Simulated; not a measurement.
# Pt4Si4Gd2, PBEsol: a self-consistent calculation at fixed positions

Program: an electronic-structure code (development build), plane waves with its own PAW datasets. The cell is strained, with displaced atoms. It was generated, and needn't be a real material.

## Input

Lengths are in Å, energies in eV and positions fractional. Keys for the starting density, mixing and convergence are left out.

```yaml
crystal:
  lattice:
    - [4.043385, 0.061011, -0.012015]
    - [0.061011, 4.047638, 0.015799]
    - [-0.028185, 0.037064, 9.730367]
  atoms:
    - { symbol: Pt, position: [0.016389, 0.98912, 0.008121] }
    - { symbol: Pt, position: [0.531094, 0.508334, 0.00594] }
    - { symbol: Si, position: [0.912309, 0.977024, 0.498588] }
    - { symbol: Si, position: [0.469863, 0.477303, 0.501784] }
    - { symbol: Pt, position: [0.977904, 0.582302, 0.368855] }
    - { symbol: Pt, position: [0.489325, 0.032913, 0.622029] }
    - { symbol: Si, position: [0.01348, 0.444999, 0.135258] }
    - { symbol: Si, position: [0.53715, 0.051604, 0.86897] }
    - { symbol: Gd, position: [0.971732, 0.539531, 0.746064] }
    - { symbol: Gd, position: [0.515294, 0.103599, 0.273086] }
kpoints:
  mp_grid: { grid: [5, 5, 2], shift: [0.5, 0.5, 0.5] }
magnetization:
  spin_polarized: false
scf:
  occupations: { method: fermi_dirac }
  lower_state_search: "off"
hamiltonian:
  pseudopotentials: { kind: paw }
  xc: pbesol
basis:
  ecutwfc: 420
```

## Result

- Free energy: -70470.9699 eV per cell, -7047.0970 eV per atom (its zero depends on the PAW datasets)
- Energy extrapolated to zero smearing: -70470.1271 eV per cell
- Valence electrons: 124
- k-points at the start of the run: 25
- Spin: not polarised

Electrons near each atom are the smooth valence density's integral over a sphere (radii in Å: Pt 1.40, Si 1.40, Gd 1.40). The spheres may overlap, only waves up to 11 Å⁻¹ are summed, and the values aren't ionic charges.

| Atom | Electrons |
|---|---|
| Pt 1 | 17.38 |
| Pt 2 | 17.38 |
| Si 3 | 4.78 |
| Si 4 | 4.26 |
| Pt 5 | 17.67 |
| Pt 6 | 17.71 |
| Si 7 | 4.33 |
| Si 8 | 4.04 |
| Gd 9 | 15.96 |
| Gd 10 | 16.12 |

Long-wave Fourier components of the smooth valence density, as its integral over the cell times exp(-iG·r), in electrons:

| h k l | d, Å | Re | Im |
|---|---|---|---|
| 0 0 1 | 9.730 | 5.01 | -2.10 |
| 0 0 2 | 4.865 | 5.08 | 0.79 |
| 0 1 0 | 4.046 | -0.77 | -0.53 |
| 1 0 0 | 4.042 | -0.28 | 6.77 |
| 0 1 1 | 3.746 | -6.60 | -3.25 |
| 1 0 -1 | 3.741 | 2.00 | -3.43 |
| 0 1 -1 | 3.726 | 1.38 | 1.91 |
| 1 0 1 | 3.725 | 2.97 | 3.31 |
| 0 0 3 | 3.243 | 40.6 | -2.56 |
| 0 1 2 | 3.123 | -2.34 | -11.2 |
| 1 0 -2 | 3.118 | 1.17 | -17.7 |
| 1 0 2 | 3.100 | -4.56 | 14.3 |
| 0 1 -2 | 3.099 | 9.20 | 20.2 |
| 1 1 0 | 2.904 | -17.2 | 11.5 |

This state isn't known to be the ground state.
